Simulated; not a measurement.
# Zn4Cd2Ge2, a composed functional: a self-consistent calculation at fixed positions

Program: an electronic-structure code (development build), plane waves with its own PAW datasets. The cell is a known structure type with other elements put in, then strained and with its atoms displaced. It was generated, and needn't be a real material.

## Input

Lengths are in Å, energies in eV and positions fractional. Keys for the starting density, mixing and convergence are left out.

```yaml
crystal:
  lattice:
    - [4.509522, 0.033622, -0.010867]
    - [-2.225643, 3.872364, -0.020254]
    - [-0.02202, -0.060101, 9.028442]
  atoms:
    - { symbol: Zn, position: [0.371677, 0.725729, 0.437864] }
    - { symbol: Zn, position: [0.65766, 0.34008, 0.94383] }
    - { symbol: Zn, position: [0.39488, 0.739332, 0.079592] }
    - { symbol: Zn, position: [0.776636, 0.386753, 0.575357] }
    - { symbol: Cd, position: [0.014425, 0.959795, 0.278261] }
    - { symbol: Cd, position: [0.955467, 0.95557, 0.769285] }
    - { symbol: Ge, position: [0.351148, 0.731662, 0.740862] }
    - { symbol: Ge, position: [0.67103, 0.338479, 0.236644] }
kpoints:
  mp_grid: { grid: [5, 5, 2], shift: [0.0, 0.0, 0.5] }
magnetization:
  spin_polarized: false
scf:
  occupations: { method: fermi_dirac }
  lower_state_search: "off"
hamiltonian:
  pseudopotentials: { kind: paw }
  xc: { exchange: { rpbe: 0.19, pbe: 0.81 }, correlation: pbe }
basis:
  ecutwfc: 420
```

## Result

- Free energy: -38381.6093 eV per cell, -4797.7012 eV per atom (its zero depends on the PAW datasets)
- Energy extrapolated to zero smearing: -38381.5655 eV per cell
- Valence electrons: 116
- k-points at the start of the run: 25
- Spin: not polarised

Electrons near each atom are the smooth valence density's integral over a sphere (radii in Å: Zn 1.40, Cd 1.40, Ge 1.40). The spheres may overlap, only waves up to 11 Å⁻¹ are summed, and the values aren't ionic charges.

| Atom | Electrons |
|---|---|
| Zn 1 | 11.11 |
| Zn 2 | 11.09 |
| Zn 3 | 11.08 |
| Zn 4 | 11.08 |
| Cd 5 | 18.89 |
| Cd 6 | 18.94 |
| Ge 7 | 13.02 |
| Ge 8 | 12.97 |

Long-wave Fourier components of the smooth valence density, as its integral over the cell times exp(-iG·r), in electrons:

| h k l | d, Å | Re | Im |
|---|---|---|---|
| 0 0 1 | 9.028 | -0.69 | -0.48 |
| 0 0 2 | 4.514 | -28.4 | 3.39 |
| 1 0 0 | 3.926 | 0.94 | 8.34 |
| 0 1 0 | 3.889 | 8.52 | 14.4 |
| 1 -1 0 | 3.876 | -5.69 | -6.56 |
| 1 0 -1 | 3.615 | -7.93 | -0.86 |
| 0 1 -1 | 3.589 | 7.73 | -4.13 |
| 1 0 1 | 3.587 | -7.17 | 5.57 |
| 1 -1 1 | 3.565 | -6.60 | -4.44 |
| 1 -1 -1 | 3.558 | 12.0 | -1.53 |
| 0 1 1 | 3.554 | -5.50 | -3.49 |
| 0 0 3 | 3.009 | 1.50 | -1.66 |
| 1 0 -2 | 2.978 | -27.3 | -6.54 |
| 0 1 -2 | 2.966 | -25.8 | -16.7 |

This state isn't known to be the ground state.
